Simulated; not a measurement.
# Ga4O6, B3LYP: a self-consistent calculation at fixed positions

Program: an electronic-structure code (development build), plane waves with its own PAW datasets. The cell is strained, with displaced atoms. It was generated, and needn't be a real material.

## Input

Lengths are in Å, energies in eV and positions fractional. Keys for the starting density, mixing and convergence are left out.

```yaml
crystal:
  lattice:
    - [2.494659, 4.329641, -0.019401]
    - [-2.551493, 4.362454, 0.021128]
    - [-2.568971, 1.465982, 4.507207]
  atoms:
    - { symbol: Ga, position: [0.352591, 0.25559, 0.084599] }
    - { symbol: Ga, position: [0.08489, 0.719144, 0.442059] }
    - { symbol: Ga, position: [0.616615, 0.731327, 0.948295] }
    - { symbol: Ga, position: [0.893603, 0.40435, 0.49358] }
    - { symbol: O, position: [0.600497, 0.165984, 0.70382] }
    - { symbol: O, position: [0.276008, 0.795221, 0.75246] }
    - { symbol: O, position: [0.005631, 0.468839, 0.745295] }
    - { symbol: O, position: [0.427057, 0.817087, 0.216603] }
    - { symbol: O, position: [0.767057, 0.266859, 0.22008] }
    - { symbol: O, position: [0.085825, 0.485265, 0.304045] }
kpoints:
  mp_grid: { grid: [3, 3, 2], shift: [0, 0, 0] }
magnetization:
  spin_polarized: false
scf:
  occupations: { method: fermi_dirac, width: 0.0109 }
hamiltonian:
  pseudopotentials: { kind: paw }
  xc: b3lyp
basis:
  ecutwfc: 420
```

## Result

The hybrid ran on the mesh above. Its free energy and density were then corrected to a 5×5×4 mesh, by adding the change that a BLYP run showed between the two meshes.

- Free energy: -18576.1738 eV per cell, -1857.6174 eV per atom (its zero depends on the PAW datasets)
- Valence electrons: 88
- k-points at the start of the run: 10
- Spin: not polarised

Electrons near each atom are the smooth valence density's integral over a sphere (radii in Å: Ga 1.40, O 0.95). The spheres may overlap, only waves up to 11 Å⁻¹ are summed, and the values aren't ionic charges.

| Atom | Electrons |
|---|---|
| Ga 1 | 12.56 |
| Ga 2 | 13.82 |
| Ga 3 | 13.71 |
| Ga 4 | 15.12 |
| O 5 | 5.67 |
| O 6 | 5.77 |
| O 7 | 6.04 |
| O 8 | 5.87 |
| O 9 | 5.83 |
| O 10 | 6.29 |

Long-wave Fourier components of the smooth valence density, as its integral over the cell times exp(-iG·r), in electrons:

| h k l | d, Å | Re | Im |
|---|---|---|---|
| 0 0 1 | 4.486 | -2.59 | -5.60 |
| 0 1 1 | 4.190 | 4.75 | 2.05 |
| 1 1 0 | 4.135 | -12.7 | -3.98 |
| 1 0 0 | 4.113 | 3.55 | -2.20 |
| 1 0 -1 | 3.670 | -23.9 | 1.13 |
| 0 1 0 | 3.652 | -15.9 | 2.64 |
| 1 1 1 | 3.651 | -6.67 | -4.61 |
| 0 1 2 | 2.689 | -25.2 | -1.58 |
| 1 1 -1 | 2.660 | -10.7 | -4.56 |
| 1 0 1 | 2.641 | -29.0 | -3.47 |
| 1 2 1 | 2.527 | 12.0 | -1.81 |
| 1 -1 -1 | 2.523 | 26.2 | 7.99 |
| 2 1 0 | 2.498 | 13.2 | 5.38 |
| 1 0 -2 | 2.302 | 6.89 | -5.65 |

This state isn't known to be the ground state.
